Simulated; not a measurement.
# O8Dy2Cr2, r2SCAN: a self-consistent calculation at fixed positions

Program: an electronic-structure code (development build), plane waves with its own PAW datasets. The cell is strained, with displaced atoms. It was generated, and needn't be a real material.

## Input

Lengths are in Å, energies in eV and positions fractional. Keys for the starting density, mixing and convergence are left out.

```yaml
crystal:
  lattice:
    - [-3.793504, 3.55719, 3.247863]
    - [3.576081, -3.592954, 3.039639]
    - [3.819523, 3.619188, -3.288455]
  atoms:
    - { symbol: O, position: [0.782131, 0.339168, 0.057013] }
    - { symbol: O, position: [0.791023, 0.725109, 0.440487] }
    - { symbol: O, position: [0.214826, 0.269943, 0.548186] }
    - { symbol: O, position: [0.216353, 0.66532, 0.947273] }
    - { symbol: Dy, position: [0.13693, 0.884757, 0.249222] }
    - { symbol: Dy, position: [0.872703, 0.124486, 0.747946] }
    - { symbol: O, position: [0.628772, 0.191973, 0.450171] }
    - { symbol: O, position: [0.228566, 0.181888, 0.047364] }
    - { symbol: O, position: [0.36055, 0.820187, 0.557682] }
    - { symbol: O, position: [0.764127, 0.808432, 0.943233] }
    - { symbol: Cr, position: [0.62903, 0.38068, 0.244068] }
    - { symbol: Cr, position: [0.381241, 0.617767, 0.760922] }
kpoints:
  mp_grid: { grid: [4, 4, 4], shift: [0.5, 0.0, 0.5] }
magnetization:
  spin_polarized: false
scf:
  occupations: { method: fermi_dirac }
  lower_state_search: standard
hamiltonian:
  pseudopotentials: { kind: paw }
  xc: r2scan
basis:
  ecutwfc: 500
```

## Result

- Free energy: -32549.6171 eV per cell, -2712.4681 eV per atom (its zero depends on the PAW datasets)
- Energy extrapolated to zero smearing: -32549.2929 eV per cell
- Valence electrons: 116
- k-points at the start of the run: 32
- Spin: not polarised

Electrons near each atom are the smooth valence density's integral over a sphere (radii in Å: O 0.95, Dy 1.40, Cr 1.40). The spheres may overlap, only waves up to 11 Å⁻¹ are summed, and the values aren't ionic charges.

| Atom | Electrons |
|---|---|
| O 1 | 5.66 |
| O 2 | 5.72 |
| O 3 | 5.71 |
| O 4 | 5.64 |
| Dy 5 | 17.90 |
| Dy 6 | 17.84 |
| O 7 | 5.66 |
| O 8 | 5.66 |
| O 9 | 5.62 |
| O 10 | 5.68 |
| Cr 11 | 15.01 |
| Cr 12 | 14.78 |

Long-wave Fourier components of the smooth valence density, as the integral over the cell of the density times exp(-iG·r), in electrons:

| h k l | d, Å | Re | Im |
|---|---|---|---|
| 0 0 1 | 5.163 | 1.14 | 0.04 |
| 1 -1 0 | 5.129 | 0.60 | -1.43 |
| 1 0 -1 | 4.951 | 8.14 | -0.15 |
| 0 1 -1 | 4.750 | -5.11 | 1.19 |
| 1 0 0 | 4.699 | 4.03 | -0.45 |
| 0 1 0 | 4.629 | 7.75 | -0.73 |
| 1 -1 -1 | 3.691 | 53.7 | 0.15 |
| 1 -1 1 | 3.588 | -51.7 | 1.32 |
| 1 1 -1 | 3.138 | 7.51 | -0.71 |
| 1 0 -2 | 2.997 | 3.14 | -0.24 |
| 2 -1 -1 | 2.971 | -3.72 | 0.06 |
| 0 1 -2 | 2.924 | 7.63 | 0.86 |
| 2 -1 0 | 2.887 | 5.95 | 0.28 |
| 1 -2 1 | 2.841 | 7.92 | -1.63 |

This state isn't known to be the ground state. Spin polarisation was switched off, and a magnetic state may lie much lower.
